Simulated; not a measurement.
# Au3In6Rb, r2SCAN with spin-orbit coupling: a self-consistent calculation at fixed positions

Program: an electronic-structure code (development build), plane waves with its own PAW datasets. The cell is a crystal's, with a point defect. It was generated, and needn't be a real material.

## Input

Lengths are in Å, energies in eV and positions fractional. Keys for the starting density, mixing and convergence are left out.

```yaml
crystal:
  lattice:
    - [8.088731, 0.012823, -0.005612]
    - [-4.033261, 6.97395, 0.024684]
    - [-0.003116, 0.014027, 4.471392]
  atoms:
    - { symbol: Au, position: [0.815754, 0.252478, 0.458396] }
    - { symbol: Au, position: [0.424997, 0.211958, 0.471666] }
    - { symbol: Au, position: [0.841058, 0.611717, 0.473412] }
    - { symbol: In, position: [0.193163, 0.74059, 0.508074] }
    - { symbol: In, position: [0.620589, 0.792942, 0.450018] }
    - { symbol: In, position: [0.217878, 0.371932, 0.431978] }
    - { symbol: In, position: [0.505276, 0.421984, 0.916211] }
    - { symbol: In, position: [0.997471, 0.488951, 0.020404] }
    - { symbol: In, position: [0.534049, 0.0763, 0.955445] }
    - { symbol: Rb, position: [0.947603, 0.00937, 0.086698] }
kpoints:
  mp_grid: { grid: [3, 3, 4], shift: [0.0, 0.5, 0.5] }
magnetization:
  noncollinear: true
  spin_orbit: true
scf:
  occupations: { method: fermi_dirac }
hamiltonian:
  pseudopotentials: { kind: paw_fr }
  xc: r2scan
basis:
  ecutwfc: 500
```

## Result

- Free energy: -76302.2752 eV per cell, -7630.2275 eV per atom (its zero depends on the PAW datasets)
- Energy extrapolated to zero smearing: -76302.2208 eV per cell
- Valence electrons: 144
- k-points at the start of the run: 18
- Spin: spinor wavefunctions, with every site's spin moment under 0.01 μB

Electrons near each atom are the smooth valence density's integral over a sphere (radii in Å: Au 1.40, In 1.40, Rb 1.40). The spheres may overlap, only waves up to 11 Å⁻¹ are summed, and the values aren't ionic charges.

| Atom | Electrons |
|---|---|
| Au 1 | 17.93 |
| Au 2 | 18.04 |
| Au 3 | 17.95 |
| In 4 | 11.52 |
| In 5 | 11.39 |
| In 6 | 11.54 |
| In 7 | 11.55 |
| In 8 | 11.54 |
| In 9 | 11.43 |
| Rb 10 | 7.57 |

Long-wave Fourier components of the smooth valence density, as its integral over the cell times exp(-iG·r), in electrons:

| h k l | d, Å | Re | Im |
|---|---|---|---|
| 1 0 0 | 7.008 | -5.26 | 13.8 |
| 1 -1 0 | 6.989 | -14.5 | -16.3 |
| 0 1 0 | 6.980 | -18.9 | -20.5 |
| 0 0 1 | 4.471 | -39.7 | -12.5 |
| 2 -1 0 | 4.044 | -16.4 | 5.13 |
| 1 1 0 | 4.039 | -20.1 | 15.5 |
| 1 -2 0 | 4.028 | -1.50 | 4.62 |
| 0 1 1 | 3.776 | 5.80 | -2.26 |
| 1 -1 -1 | 3.774 | -5.31 | 7.42 |
| 1 0 1 | 3.773 | 0.82 | -13.1 |
| 1 0 -1 | 3.766 | -5.29 | 6.37 |
| 1 -1 1 | 3.759 | 7.41 | 4.85 |
| 0 1 -1 | 3.754 | 9.62 | -1.59 |
| 2 0 0 | 3.504 | 8.20 | 14.4 |

This state isn't known to be the ground state.
